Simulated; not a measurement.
# C2H4, r2SCAN50: a self-consistent calculation at fixed positions

Program: an electronic-structure code (development build), plane waves with its own PAW datasets. The system is an isolated atom, molecule or cluster in a periodic box.

## Input

Lengths are in Å, energies in eV and positions fractional. Keys for the starting density, mixing and convergence are left out.

```yaml
crystal:
  lattice:
    - [9.678967, 0.0, 0.0]
    - [0.0, 10.025326, 0.0]
    - [0.0, 0.0, 10.293863]
  atoms:
    - { symbol: C, position: [0.546737712, 0.454102174, 0.485361309] }
    - { symbol: C, position: [0.472782058, 0.548081085, 0.512338005] }
    - { symbol: H, position: [0.590667138, 0.395191076, 0.555349294] }
    - { symbol: H, position: [0.575501821, 0.432630519, 0.384881672] }
    - { symbol: H, position: [0.409332862, 0.604808924, 0.428140798] }
    - { symbol: H, position: [0.440519566, 0.570487352, 0.615118328] }
kpoints:
  mp_grid: { grid: [1, 1, 1], shift: [0, 0, 0] }
magnetization:
  spin_polarized: false
scf:
  occupations: { method: cold, width: 0.0212 }
hamiltonian:
  pseudopotentials: { kind: paw }
  xc: r2scan50
basis:
  ecutwfc: 500
```

## Result

- Free energy: -565.7657 eV per cell, -94.2943 eV per atom (its zero depends on the PAW datasets)
- Valence electrons: 12
- k-points at the start of the run: 1
- Spin: not polarised

Electrons near each atom are the smooth valence density's integral over a sphere (radii in Å: C 1.06, H 0.66). The spheres may overlap, only waves up to 11 Å⁻¹ are summed, and the values aren't ionic charges.

| Atom | Electrons |
|---|---|
| C 1 | 4.92 |
| C 2 | 4.69 |
| H 3 | 0.97 |
| H 4 | 0.87 |
| H 5 | 0.75 |
| H 6 | 0.83 |

Long-wave Fourier components of the smooth valence density, as its integral over the cell times exp(-iG·r), in electrons:

| h k l | d, Å | Re | Im |
|---|---|---|---|
| 0 0 1 | 10.294 | -10.9 | -0.15 |
| 0 1 0 | 10.025 | -10.6 | 0.08 |
| 1 0 0 | 9.679 | -10.7 | 0.54 |
| 0 1 1 | 7.182 | 9.33 | 0.08 |
| 0 1 -1 | 7.182 | 9.85 | -0.18 |
| 1 0 1 | 7.051 | 10.0 | -0.42 |
| 1 0 -1 | 7.051 | 9.49 | -0.61 |
| 1 1 0 | 6.963 | 10.8 | -0.61 |
| 1 -1 0 | 6.963 | 8.15 | -0.39 |
| 1 1 1 | 5.768 | -9.78 | 0.42 |
| 1 1 -1 | 5.768 | -9.77 | 0.69 |
| 1 -1 1 | 5.768 | -7.98 | 0.36 |
| 1 -1 -1 | 5.768 | -6.93 | 0.42 |
| 0 0 2 | 5.147 | 8.13 | 0.23 |

This state isn't known to be the ground state.
